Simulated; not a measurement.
# F12Si2Ba2, PBE: a self-consistent calculation at fixed positions

Program: an electronic-structure code (development build), plane waves with its own PAW datasets. The cell is strained, with displaced atoms. It was generated, and needn't be a real material.

## Input

Lengths are in Å, energies in eV and positions fractional. Keys for the starting density, mixing and convergence are left out.

```yaml
crystal:
  lattice:
    - [3.657302, 2.116921, 2.378671]
    - [-3.669846, -2.113676, 4.773753]
    - [3.660213, -6.345319, -0.009298]
  atoms:
    - { symbol: F, position: [0.254738, 0.086345, 0.166687] }
    - { symbol: F, position: [0.254228, 0.586895, 0.658055] }
    - { symbol: F, position: [0.24984, 0.593401, 0.331798] }
    - { symbol: F, position: [0.250418, 0.081577, 0.842599] }
    - { symbol: F, position: [0.921821, 0.263262, 0.998024] }
    - { symbol: F, position: [0.924918, 0.750105, 0.502197] }
    - { symbol: F, position: [0.748097, 0.410958, 0.338152] }
    - { symbol: F, position: [0.743933, 0.908122, 0.83486] }
    - { symbol: F, position: [0.08474, 0.750431, 0.006506] }
    - { symbol: F, position: [0.069131, 0.249368, 0.502923] }
    - { symbol: F, position: [0.742158, 0.921368, 0.170392] }
    - { symbol: F, position: [0.746804, 0.412074, 0.668015] }
    - { symbol: Si, position: [0.005676, 0.013041, 0.005351] }
    - { symbol: Si, position: [0.011809, 0.500806, 0.503669] }
    - { symbol: Ba, position: [0.493187, 0.48532, 0.998382] }
    - { symbol: Ba, position: [0.499656, 0.997112, 0.49363] }
kpoints:
  mp_grid: { grid: [4, 3, 3], shift: [0.5, 0.0, 0.5] }
magnetization:
  spin_polarized: false
scf:
  occupations: { method: fermi_dirac }
  lower_state_search: "off"
hamiltonian:
  pseudopotentials: { kind: paw }
  xc: pbe
basis:
  ecutwfc: 420
```

## Result

- Free energy: -22893.7412 eV per cell, -1430.8588 eV per atom (its zero depends on the PAW datasets)
- Energy extrapolated to zero smearing: -22893.7412 eV per cell
- Valence electrons: 112
- k-points at the start of the run: 18
- Spin: not polarised

Electrons near each atom are the smooth valence density's integral over a sphere (radii in Å: F 0.96, Si 1.40, Ba 1.40). The spheres may overlap, only waves up to 11 Å⁻¹ are summed, and the values aren't ionic charges.

| Atom | Electrons |
|---|---|
| F 1 | 6.80 |
| F 2 | 6.82 |
| F 3 | 6.78 |
| F 4 | 6.80 |
| F 5 | 6.78 |
| F 6 | 6.78 |
| F 7 | 6.77 |
| F 8 | 6.75 |
| F 9 | 6.75 |
| F 10 | 6.80 |
| F 11 | 6.76 |
| F 12 | 6.77 |
| Si 13 | 6.89 |
| Si 14 | 7.42 |
| Ba 15 | 7.28 |
| Ba 16 | 7.28 |

Long-wave Fourier components of the smooth valence density, as the integral over the cell of the density times exp(-iG·r), in electrons:

| h k l | d, Å | Re | Im |
|---|---|---|---|
| 0 0 1 | 7.325 | -0.13 | -0.65 |
| 0 1 0 | 6.237 | -0.11 | -0.45 |
| 0 1 -1 | 4.753 | 13.7 | -0.17 |
| 0 1 1 | 4.745 | 14.0 | -1.92 |
| 1 0 0 | 4.740 | 13.6 | -0.45 |
| 1 -1 0 | 4.229 | -2.08 | -0.08 |
| 1 0 -1 | 3.983 | 0.07 | -1.07 |
| 1 0 1 | 3.975 | -1.11 | -0.69 |
| 1 -1 -1 | 3.664 | 12.7 | -1.93 |
| 0 0 2 | 3.663 | 13.1 | 0.01 |
| 1 -1 1 | 3.661 | 12.7 | 0.14 |
| 1 1 0 | 3.440 | 0.46 | -0.22 |
| 0 1 -2 | 3.161 | -1.04 | -1.36 |
| 0 1 2 | 3.156 | -0.52 | 0.08 |

This state isn't known to be the ground state.
